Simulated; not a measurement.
# O4Cl2V2Bi2, r2SCAN: a self-consistent calculation at fixed positions

Program: an electronic-structure code (development build), plane waves with its own PAW datasets. The cell is a known structure type with other elements put in, at an estimated volume. It was generated, and needn't be a real material.

## Input

Lengths are in Å, energies in eV and positions fractional. Keys for the starting density, mixing and convergence are left out.

```yaml
crystal:
  lattice:
    - [7.308419, 0.0, 0.0]
    - [0.0, 3.987277, 0.0]
    - [-1.166469, 0.0, 5.718536]
  atoms:
    - { symbol: O, position: [0.864, 0.25, 0.513] }
    - { symbol: O, position: [0.136, 0.75, 0.487] }
    - { symbol: O, position: [0.4, 0.25, 0.555] }
    - { symbol: O, position: [0.6, 0.75, 0.445] }
    - { symbol: Cl, position: [0.8182, 0.75, 0.036] }
    - { symbol: Cl, position: [0.1818, 0.25, 0.964] }
    - { symbol: V, position: [0.9092, 0.75, 0.6637], spin: 2.0 }
    - { symbol: V, position: [0.0908, 0.25, 0.3363], spin: -2.0 }
    - { symbol: Bi, position: [0.5954, 0.25, 0.3101] }
    - { symbol: Bi, position: [0.4046, 0.75, 0.6899] }
kpoints:
  mp_grid: { grid: [3, 5, 3], shift: [0.5, 0.0, 0.0] }
magnetization:
  spin_polarized: true
scf:
  occupations: { method: fermi_dirac }
hamiltonian:
  pseudopotentials: { kind: paw }
  xc: r2scan
total_charge: 1
basis:
  ecutwfc: 500
```

## Result

- Free energy: -35112.1601 eV per cell, -3511.2160 eV per atom (its zero depends on the PAW datasets)
- Energy extrapolated to zero smearing: -35112.1283 eV per cell
- Valence electrons: 93
- k-points at the start of the run: 15
- Spin: collinear
- Total spin moment of the cell: about 0.0 μB

Electrons near each atom are the smooth valence density's integral over a sphere (radii in Å: O 0.95, Cl 1.28, V 1.40, Bi 1.40). The spheres may overlap, only waves up to 11 Å⁻¹ are summed, and the values aren't ionic charges. The spin moments are the program's own, from other spheres that don't overlap.

| Atom | Electrons | Spin moment, μB |
|---|---|---|
| O 1 | 5.73 | -0.03 |
| O 2 | 5.73 | 0.03 |
| O 3 | 5.78 | 0.01 |
| O 4 | 5.78 | -0.01 |
| Cl 5 | 6.24 | 0.00 |
| Cl 6 | 6.24 | 0.00 |
| V 7 | 11.80 | 1.96 |
| V 8 | 11.80 | -1.96 |
| Bi 9 | 12.88 | 0.00 |
| Bi 10 | 12.88 | 0.00 |

Long-wave Fourier components of the smooth valence density, as its integral over the cell times exp(-iG·r), in electrons:

| h k l | d, Å | Re | Im |
|---|---|---|---|
| 1 0 0 | 7.161 | 1.67 | 0.00 |
| 0 0 1 | 5.718 | -30.6 | 0.00 |
| 1 0 -1 | 4.980 | -2.57 | 0.00 |
| 1 0 1 | 4.088 | 7.48 | 0.00 |
| 2 0 0 | 3.580 | 10.4 | 0.00 |
| 1 1 0 | 3.484 | -5.73 | 0.00 |
| 1 -1 0 | 3.484 | 5.73 | 0.00 |
| 2 0 -1 | 3.351 | 18.7 | 0.00 |
| 0 1 1 | 3.271 | -25.1 | 0.00 |
| 0 1 -1 | 3.271 | 25.1 | 0.00 |
| 1 1 -1 | 3.113 | -6.03 | 0.00 |
| 1 -1 -1 | 3.113 | 6.03 | 0.00 |
| 1 0 -2 | 2.860 | 3.27 | 0.00 |
| 0 0 2 | 2.859 | 2.99 | 0.00 |

This state isn't known to be the ground state.
